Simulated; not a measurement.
# Er4O4Mo4, r2SCAN: a self-consistent calculation at fixed positions

Program: an electronic-structure code (development build), plane waves with its own PAW datasets. The cell is disordered. It was generated, and needn't be a real material.

## Input

Lengths are in Å, energies in eV and positions fractional. Keys for the starting density, mixing and convergence are left out.

```yaml
crystal:
  lattice:
    - [5.714103, -0.20568, 0.311519]
    - [0.662688, 5.210184, 0.306721]
    - [1.62366, -0.171369, 5.990554]
  atoms:
    - { symbol: Er, position: [0.798198, 0.908053, 0.510208] }
    - { symbol: Er, position: [0.663018, 0.431379, 0.369781] }
    - { symbol: Er, position: [0.347962, 0.180761, 0.803288] }
    - { symbol: Er, position: [0.070862, 0.704589, 0.059137] }
    - { symbol: O, position: [0.975679, 0.171447, 0.751828] }
    - { symbol: O, position: [0.440715, 0.754438, 0.797609] }
    - { symbol: O, position: [0.35851, 0.907234, 0.515995] }
    - { symbol: O, position: [0.112048, 0.899133, 0.716121] }
    - { symbol: Mo, position: [0.240153, 0.098107, 0.265039] }
    - { symbol: Mo, position: [0.723473, 0.484362, 0.799953] }
    - { symbol: Mo, position: [0.701637, 0.075199, 0.047333] }
    - { symbol: Mo, position: [0.165935, 0.556307, 0.557532] }
kpoints:
  mp_grid: { grid: [4, 4, 3], shift: [0.0, 0.5, 0.0] }
magnetization:
  spin_polarized: false
scf:
  occupations: { method: fermi_dirac }
  lower_state_search: standard
hamiltonian:
  pseudopotentials: { kind: paw }
  xc: r2scan
basis:
  ecutwfc: 500
```

## Result

- Free energy: -70518.6513 eV per cell, -5876.5543 eV per atom (its zero depends on the PAW datasets)
- Energy extrapolated to zero smearing: -70518.0202 eV per cell
- Valence electrons: 168
- k-points at the start of the run: 24
- Spin: not polarised

Electrons near each atom are the smooth valence density's integral over a sphere (radii in Å: Er 1.40, O 0.95, Mo 1.40). The spheres may overlap, only waves up to 11 Å⁻¹ are summed, and the values aren't ionic charges.

| Atom | Electrons |
|---|---|
| Er 1 | 20.45 |
| Er 2 | 20.36 |
| Er 3 | 20.57 |
| Er 4 | 20.35 |
| O 5 | 5.84 |
| O 6 | 5.75 |
| O 7 | 5.76 |
| O 8 | 5.86 |
| Mo 9 | 12.82 |
| Mo 10 | 13.05 |
| Mo 11 | 12.91 |
| Mo 12 | 12.93 |

Long-wave Fourier components of the smooth valence density, as its integral over the cell times exp(-iG·r), in electrons:

| h k l | d, Å | Re | Im |
|---|---|---|---|
| 0 0 1 | 5.891 | -10.2 | 15.1 |
| 1 0 0 | 5.419 | 4.06 | 2.70 |
| 0 1 0 | 5.235 | 10.2 | 1.23 |
| 1 0 1 | 4.800 | 16.6 | -17.2 |
| 0 1 1 | 3.982 | 6.47 | 0.91 |
| 1 1 0 | 3.921 | 1.84 | 14.2 |
| 0 1 -1 | 3.848 | -1.24 | -7.76 |
| 1 1 1 | 3.722 | 1.28 | -3.14 |
| 1 -1 0 | 3.627 | 0.56 | -33.2 |
| 1 0 -1 | 3.485 | -6.12 | -8.99 |
| 1 -1 1 | 3.378 | -22.7 | -6.77 |
| 1 0 2 | 3.010 | 4.44 | -6.87 |
| 0 0 2 | 2.945 | 3.33 | 8.15 |
| 1 1 -1 | 2.942 | -7.41 | 17.3 |

This state isn't known to be the ground state.
